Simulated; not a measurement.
# ZnP2K4, PBE: a self-consistent calculation at fixed positions

Program: an electronic-structure code (development build), plane waves with its own PAW datasets. The cell is strained, with displaced atoms. It was generated, and needn't be a real material.

## Input

Lengths are in Å, energies in eV and positions fractional. Keys for the starting density, mixing and convergence are left out.

```yaml
crystal:
  lattice:
    - [5.795122, -0.006986, 0.004795]
    - [-2.903611, 5.001891, -0.007585]
    - [0.011399, -3.341462, 8.85238]
  atoms:
    - { symbol: Zn, position: [0.999442, 0.015775, 0.014693] }
    - { symbol: P, position: [0.039789, 0.154639, 0.230839] }
    - { symbol: P, position: [0.989287, 0.933513, 0.749042] }
    - { symbol: K, position: [0.311809, 0.695639, 0.158685] }
    - { symbol: K, position: [0.564541, 0.197309, 0.846287] }
    - { symbol: K, position: [0.219458, 0.427369, 0.64268] }
    - { symbol: K, position: [0.845544, 0.609926, 0.368155] }
kpoints:
  mp_grid: { grid: [4, 4, 2], shift: [0.5, 0.0, 0.0] }
magnetization:
  spin_polarized: false
scf:
  occupations: { method: fermi_dirac }
  lower_state_search: "off"
hamiltonian:
  pseudopotentials: { kind: paw }
  xc: pbe
basis:
  ecutwfc: 420
```

## Result

- Free energy: -10982.9934 eV per cell, -1568.9991 eV per atom (its zero depends on the PAW datasets)
- Energy extrapolated to zero smearing: -10982.9920 eV per cell
- Valence electrons: 58
- k-points at the start of the run: 16
- Spin: not polarised

Electrons near each atom are the smooth valence density's integral over a sphere (radii in Å: Zn 1.40, P 1.39, K 1.40). The spheres may overlap, only waves up to 11 Å⁻¹ are summed, and the values aren't ionic charges.

| Atom | Electrons |
|---|---|
| Zn 1 | 11.70 |
| P 2 | 4.78 |
| P 3 | 4.33 |
| K 4 | 7.86 |
| K 5 | 7.86 |
| K 6 | 7.84 |
| K 7 | 7.82 |

Long-wave Fourier components of the smooth valence density, as its integral over the cell times exp(-iG·r), in electrons:

| h k l | d, Å | Re | Im |
|---|---|---|---|
| 0 0 1 | 8.849 | 10.4 | -0.72 |
| 1 -1 0 | 4.929 | 9.25 | 1.54 |
| 1 0 0 | 4.922 | 13.9 | -5.35 |
| 0 1 -1 | 4.914 | 6.20 | -5.91 |
| 1 -1 1 | 4.698 | 5.03 | 2.57 |
| 1 0 -1 | 4.685 | 1.46 | 3.96 |
| 0 1 0 | 4.675 | 4.04 | -1.23 |
| 0 0 2 | 4.424 | -4.20 | -2.46 |
| 1 0 1 | 3.998 | 2.98 | -6.63 |
| 1 -1 -1 | 3.998 | 2.28 | 0.29 |
| 0 1 -2 | 3.997 | 3.16 | -2.03 |
| 1 -1 2 | 3.652 | 27.1 | -3.53 |
| 1 0 -2 | 3.643 | 24.0 | 5.90 |
| 0 1 1 | 3.636 | 26.3 | 0.16 |

This state isn't known to be the ground state.
